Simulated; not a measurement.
# B3Hf3Cd3, PBE: a self-consistent calculation at fixed positions

Program: an electronic-structure code (development build), plane waves with its own PAW datasets. The cell is a known structure type with other elements put in, at an estimated volume. It was generated, and needn't be a real material.

## Input

Lengths are in Å, energies in eV and positions fractional. Keys for the starting density, mixing and convergence are left out.

```yaml
crystal:
  lattice:
    - [3.473175, 6.015712, 0.0]
    - [-3.473175, 6.015712, 0.0]
    - [0.0, 0.0, 3.720887]
  atoms:
    - { symbol: B, position: [0.0, 0.0, 0.5] }
    - { symbol: Hf, position: [0.6, 0.4, 0.0] }
    - { symbol: Hf, position: [0.4, 0.0, 0.0] }
    - { symbol: Hf, position: [0.0, 0.6, 0.0] }
    - { symbol: Cd, position: [0.256, 0.744, 0.5] }
    - { symbol: Cd, position: [0.744, 0.0, 0.5] }
    - { symbol: Cd, position: [0.0, 0.256, 0.5] }
    - { symbol: B, position: [0.3333, 0.3334, 0.5] }
    - { symbol: B, position: [0.6667, 0.6666, 0.5] }
kpoints:
  mp_grid: { grid: [3, 3, 5], shift: [0.0, 0.0, 0.5] }
magnetization:
  spin_polarized: false
scf:
  occupations: { method: fermi_dirac }
  lower_state_search: "off"
hamiltonian:
  pseudopotentials: { kind: paw }
  xc: pbe
basis:
  ecutwfc: 420
```

## Result

- Free energy: -72387.1783 eV per cell, -8043.0198 eV per atom (its zero depends on the PAW datasets)
- Energy extrapolated to zero smearing: -72387.1237 eV per cell
- Valence electrons: 147
- k-points at the start of the run: 12
- Spin: not polarised

Electrons near each atom are the smooth valence density's integral over a sphere (radii in Å: B 1.15, Hf 1.40, Cd 1.40). The spheres may overlap, only waves up to 11 Å⁻¹ are summed, and the values aren't ionic charges.

| Atom | Electrons |
|---|---|
| B 1 | 4.23 |
| Hf 2 | 23.73 |
| Hf 3 | 23.73 |
| Hf 4 | 23.73 |
| Cd 5 | 19.38 |
| Cd 6 | 19.38 |
| Cd 7 | 19.38 |
| B 8 | 2.43 |
| B 9 | 2.43 |

Long-wave Fourier components of the smooth valence density, as its integral over the cell times exp(-iG·r), in electrons:

| h k l | d, Å | Re | Im |
|---|---|---|---|
| 0 1 0 | 6.016 | 2.25 | 0.00 |
| 1 0 0 | 6.016 | 2.25 | 0.00 |
| 1 1 0 | 6.016 | 2.25 | 0.00 |
| 0 0 1 | 3.721 | 7.60 | 0.00 |
| 1 2 0 | 3.473 | -35.2 | -9.67 |
| 1 -1 0 | 3.473 | -35.2 | -9.67 |
| 2 1 0 | 3.473 | -35.2 | 9.67 |
| 0 1 1 | 3.164 | -24.0 | 0.00 |
| 0 1 -1 | 3.164 | -24.0 | 0.00 |
| 1 0 1 | 3.164 | -24.0 | 0.00 |
| 1 0 -1 | 3.164 | -24.0 | 0.00 |
| 1 1 1 | 3.164 | -24.0 | 0.00 |
| 1 1 -1 | 3.164 | -24.0 | 0.00 |
| 0 2 0 | 3.008 | 14.8 | 0.00 |

This state isn't known to be the ground state.
